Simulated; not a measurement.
# Cu2FeSnS4, a composed functional: a self-consistent calculation at fixed positions

Program: an electronic-structure code (development build), plane waves with its own PAW datasets. The cell is a slab in vacuum. It was generated, and needn't be a real material.

## Input

Lengths are in Å, energies in eV and positions fractional. Keys for the starting density, mixing and convergence are left out.

```yaml
crystal:
  lattice:
    - [5.181182, 0.0, 0.0]
    - [0.004802, 5.536561, 0.0]
    - [0.0, 0.0, 20.93088608]
  atoms:
    - { symbol: Cu, position: [0.956809, 0.418649, 0.46677855] }
    - { symbol: Cu, position: [0.394174, 0.956211, 0.46385234] }
    - { symbol: Fe, position: [0.441888, 0.455461, 0.59390157] }
    - { symbol: Sn, position: [0.98186, 0.921204, 0.59008432] }
    - { symbol: S, position: [0.686046, 0.67534, 0.41072879] }
    - { symbol: S, position: [0.705909, 0.261131, 0.5280973] }
    - { symbol: S, position: [0.163373, 0.15287, 0.40609843] }
    - { symbol: S, position: [0.211488, 0.718222, 0.52396281] }
kpoints:
  mp_grid: { grid: [4, 3, 1], shift: [0.5, 0.5, 0.0] }
magnetization:
  spin_polarized: false
scf:
  occupations: { method: fermi_dirac }
  lower_state_search: "off"
hamiltonian:
  pseudopotentials: { kind: paw }
  xc: { exchange: { pbe: 0.2, rpw86: 0.8 }, correlation: lyp }
efield:
  axis: 3
  dipole_correction: true
basis:
  ecutwfc: 420
```

## Result

- Free energy: -27511.7486 eV per cell, -3438.9686 eV per atom (its zero depends on the PAW datasets)
- Energy extrapolated to zero smearing: -27511.5149 eV per cell
- Valence electrons: 92
- k-points at the start of the run: 6
- Spin: not polarised

Electrons near each atom are the smooth valence density's integral over a sphere (radii in Å: Cu 1.40, Fe 1.40, Sn 1.40, S 1.32). The spheres may overlap, only waves up to 11 Å⁻¹ are summed, and the values aren't ionic charges.

| Atom | Electrons |
|---|---|
| Cu 1 | 18.97 |
| Cu 2 | 19.03 |
| Fe 3 | 15.29 |
| Sn 4 | 12.36 |
| S 5 | 5.04 |
| S 6 | 5.54 |
| S 7 | 5.35 |
| S 8 | 5.79 |

Long-wave Fourier components of the smooth valence density, as the integral over the cell of the density times exp(-iG·r), in electrons:

| h k l | d, Å | Re | Im |
|---|---|---|---|
| 0 0 1 | 20.931 | -83.2 | 3.47 |
| 0 0 2 | 10.465 | 60.1 | -3.91 |
| 0 0 3 | 6.977 | -31.3 | -0.30 |
| 0 1 0 | 5.537 | -2.64 | -1.97 |
| 0 1 1 | 5.353 | 0.98 | -1.21 |
| 0 1 -1 | 5.353 | 3.38 | 5.40 |
| 0 0 4 | 5.233 | 5.97 | 8.80 |
| 1 0 0 | 5.181 | 1.52 | -9.36 |
| 1 0 1 | 5.029 | -1.19 | 6.47 |
| 1 0 -1 | 5.029 | -2.36 | 10.6 |
| 0 1 2 | 4.894 | 1.15 | 3.17 |
| 0 1 -2 | 4.894 | -3.00 | -7.95 |
| 1 0 2 | 4.643 | 1.88 | -2.85 |
| 1 0 -2 | 4.643 | 3.09 | -9.82 |

This state isn't known to be the ground state. Spin polarisation was switched off, and a magnetic state may lie much lower.
